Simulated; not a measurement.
# PrMn2Si2, PBE: a self-consistent calculation at fixed positions

Program: an electronic-structure code (development build), plane waves with its own PAW datasets. The cell is strained, with displaced atoms. It was generated, and needn't be a real material.

## Input

Lengths are in Å, energies in eV and positions fractional. Keys for the starting density, mixing and convergence are left out.

```yaml
crystal:
  lattice:
    - [0.004805, 4.126253, 0.010559]
    - [4.148099, 0.004805, -0.010434]
    - [2.09014, 2.051675, -5.395497]
  atoms:
    - { symbol: Pr, position: [0.001107, 0.988627, 0.013664] }
    - { symbol: Mn, position: [0.731509, 0.244297, 0.51289] }
    - { symbol: Mn, position: [0.261684, 0.759747, 0.477117] }
    - { symbol: Si, position: [0.376674, 0.383161, 0.24653] }
    - { symbol: Si, position: [0.614227, 0.64206, 0.760461] }
kpoints:
  mp_grid: { grid: [5, 5, 4], shift: [0.0, 0.0, 0.5] }
magnetization:
  spin_polarized: false
scf:
  occupations: { method: fermi_dirac }
  lower_state_search: "off"
hamiltonian:
  pseudopotentials: { kind: paw }
  xc: pbe
basis:
  ecutwfc: 420
```

## Result

- Free energy: -16004.8740 eV per cell, -3200.9748 eV per atom (its zero depends on the PAW datasets)
- Energy extrapolated to zero smearing: -16004.5638 eV per cell
- Valence electrons: 51
- k-points at the start of the run: 50
- Spin: not polarised

Electrons near each atom are the smooth valence density's integral over a sphere (radii in Å: Pr 1.40, Mn 1.40, Si 1.40). The spheres may overlap, only waves up to 11 Å⁻¹ are summed, and the values aren't ionic charges.

| Atom | Electrons |
|---|---|
| Pr 1 | 10.36 |
| Mn 2 | 14.48 |
| Mn 3 | 14.49 |
| Si 4 | 3.52 |
| Si 5 | 3.43 |

Long-wave Fourier components of the smooth valence density, as its integral over the cell times exp(-iG·r), in electrons:

| h k l | d, Å | Re | Im |
|---|---|---|---|
| 0 0 1 | 5.396 | -16.5 | -1.68 |
| 0 1 1 | 3.878 | 6.27 | 0.22 |
| 0 1 0 | 3.865 | 6.14 | 0.74 |
| 1 0 0 | 3.861 | 2.51 | -0.19 |
| 1 0 1 | 3.848 | 4.40 | -0.74 |
| 1 1 1 | 2.929 | -13.1 | -1.10 |
| 1 -1 0 | 2.922 | -13.2 | -0.89 |
| 0 1 2 | 2.724 | 2.30 | -0.79 |
| 1 0 -1 | 2.718 | 9.80 | 0.38 |
| 0 1 -1 | 2.711 | 2.62 | 0.81 |
| 1 0 2 | 2.704 | 8.19 | -0.65 |
| 0 0 2 | 2.698 | 21.8 | 0.46 |
| 1 -1 -1 | 2.577 | 22.9 | 0.09 |
| 1 1 0 | 2.574 | 22.7 | 0.45 |

This state isn't known to be the ground state.
